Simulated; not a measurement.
# LuSi2Ru2, PBE: a self-consistent calculation at fixed positions

Program: an electronic-structure code (development build), plane waves with its own PAW datasets. The cell is strained, with displaced atoms. It was generated, and needn't be a real material.

## Input

Lengths are in Å, energies in eV and positions fractional. Keys for the starting density, mixing and convergence are left out.

```yaml
crystal:
  lattice:
    - [-0.021101, 4.108351, -0.062655]
    - [4.179726, -0.021101, -0.003218]
    - [2.082977, 2.114957, -4.696932]
  atoms:
    - { symbol: Lu, position: [0.997752, 0.997144, 0.978983] }
    - { symbol: Si, position: [0.412487, 0.391497, 0.229977] }
    - { symbol: Si, position: [0.623481, 0.621397, 0.769621] }
    - { symbol: Ru, position: [0.732311, 0.248273, 0.49726] }
    - { symbol: Ru, position: [0.210688, 0.736058, 0.513115] }
kpoints:
  mp_grid: { grid: [5, 5, 4], shift: [0.5, 0.0, 0.0] }
magnetization:
  spin_polarized: false
scf:
  occupations: { method: fermi_dirac }
  lower_state_search: "off"
hamiltonian:
  pseudopotentials: { kind: paw }
  xc: pbe
basis:
  ecutwfc: 420
```

## Result

- Free energy: -27764.7848 eV per cell, -5552.9570 eV per atom (its zero depends on the PAW datasets)
- Energy extrapolated to zero smearing: -27764.7336 eV per cell
- Valence electrons: 65
- k-points at the start of the run: 51
- Spin: not polarised

Electrons near each atom are the smooth valence density's integral over a sphere (radii in Å: Lu 1.40, Si 1.40, Ru 1.40). The spheres may overlap, only waves up to 11 Å⁻¹ are summed, and the values aren't ionic charges.

| Atom | Electrons |
|---|---|
| Lu 1 | 22.88 |
| Si 2 | 4.08 |
| Si 3 | 4.23 |
| Ru 4 | 15.44 |
| Ru 5 | 15.46 |

Long-wave Fourier components of the smooth valence density, as its integral over the cell times exp(-iG·r), in electrons:

| h k l | d, Å | Re | Im |
|---|---|---|---|
| 0 0 1 | 4.662 | -4.45 | 3.61 |
| 0 1 1 | 3.817 | 16.1 | 3.01 |
| 0 1 0 | 3.811 | 15.7 | 0.43 |
| 1 0 1 | 3.801 | 16.1 | 3.06 |
| 1 0 0 | 3.717 | 17.9 | 0.87 |
| 1 -1 0 | 2.944 | 0.20 | -2.74 |
| 1 1 1 | 2.914 | 0.20 | -1.29 |
| 1 0 2 | 2.516 | 14.9 | 4.04 |
| 1 -1 1 | 2.513 | 31.2 | 3.52 |
| 1 1 2 | 2.497 | 30.3 | 7.04 |
| 0 1 2 | 2.496 | 16.2 | 4.18 |
| 0 1 -1 | 2.492 | 17.1 | -1.64 |
| 1 -1 -1 | 2.467 | 30.5 | 0.51 |
| 1 1 0 | 2.446 | 30.1 | 3.98 |

This state isn't known to be the ground state.
